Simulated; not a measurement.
# Mn2O2Br2, r2SCAN +U: a self-consistent calculation at fixed positions

Program: an electronic-structure code (development build), plane waves with its own PAW datasets. The cell is a known structure type with other elements put in, then strained and with its atoms displaced. It was generated, and needn't be a real material.

## Input

Lengths are in Å, energies in eV and positions fractional. Keys for the starting density, mixing and convergence are left out.

```yaml
crystal:
  lattice:
    - [3.968066, 0.04072, 0.03605]
    - [0.04072, 3.686721, -0.059306]
    - [0.067861, -0.111638, 7.210207]
  atoms:
    - { symbol: Mn, position: [0.012525, 0.502545, 0.155785] }
    - { symbol: Mn, position: [0.470698, 0.979081, 0.834083] }
    - { symbol: O, position: [0.020487, 0.973226, 0.997263] }
    - { symbol: O, position: [0.528818, 0.514109, 0.976014] }
    - { symbol: Br, position: [0.008043, 0.520763, 0.64983] }
    - { symbol: Br, position: [0.466952, 0.02448, 0.368104] }
kpoints:
  mp_grid: { grid: [5, 5, 3], shift: [0.0, 0.5, 0.5] }
magnetization:
  spin_polarized: true
scf:
  occupations: { method: methfessel_paxton, width: 0.0153 }
hamiltonian:
  pseudopotentials: { kind: paw }
  xc: r2scan
  hubbard:
    projectors: all-electron-ortho-atomic
    sites: [{ species: Mn, l: d, u_eff: 3.79 }]
basis:
  ecutwfc: 500
```

## Result

- Free energy: -14529.9897 eV per cell, -2421.6650 eV per atom (its zero depends on the PAW datasets)
- Energy extrapolated to zero smearing: -14529.9897 eV per cell
- Valence electrons: 56
- k-points at the start of the run: 38
- Spin: collinear
- Total spin moment of the cell: about 8.0 μB

Electrons near each atom are the smooth valence density's integral over a sphere (radii in Å: Mn 1.40, O 0.95, Br 1.40). The spheres may overlap, only waves up to 11 Å⁻¹ are summed, and the values aren't ionic charges. The spin moments are the program's own, from other spheres that don't overlap.

| Atom | Electrons | Spin moment, μB |
|---|---|---|
| Mn 1 | 13.68 | 4.18 |
| Mn 2 | 13.86 | 4.03 |
| O 3 | 5.55 | -0.52 |
| O 4 | 5.54 | -0.55 |
| Br 5 | 6.05 | -0.24 |
| Br 6 | 6.06 | -0.16 |

Long-wave Fourier components of the smooth valence density, as its integral over the cell times exp(-iG·r), in electrons:

| h k l | d, Å | Re | Im |
|---|---|---|---|
| 0 0 1 | 7.207 | 18.4 | 1.85 |
| 1 0 0 | 3.967 | 0.28 | -3.91 |
| 0 1 0 | 3.685 | -0.13 | 2.87 |
| 0 0 2 | 3.603 | -1.55 | 1.19 |
| 1 0 1 | 3.503 | 1.55 | -14.2 |
| 1 0 -1 | 3.448 | 0.55 | 12.8 |
| 0 1 -1 | 3.324 | 1.00 | -10.2 |
| 0 1 1 | 3.239 | -2.77 | 14.3 |
| 1 1 0 | 2.729 | -15.2 | -2.76 |
| 1 0 2 | 2.693 | 1.73 | -21.1 |
| 1 -1 0 | 2.671 | -15.3 | -2.45 |
| 1 0 -2 | 2.642 | -0.21 | 23.6 |
| 0 1 -2 | 2.618 | 0.02 | -19.6 |
| 1 1 -1 | 2.562 | -2.42 | -2.59 |

This state isn't known to be the ground state.
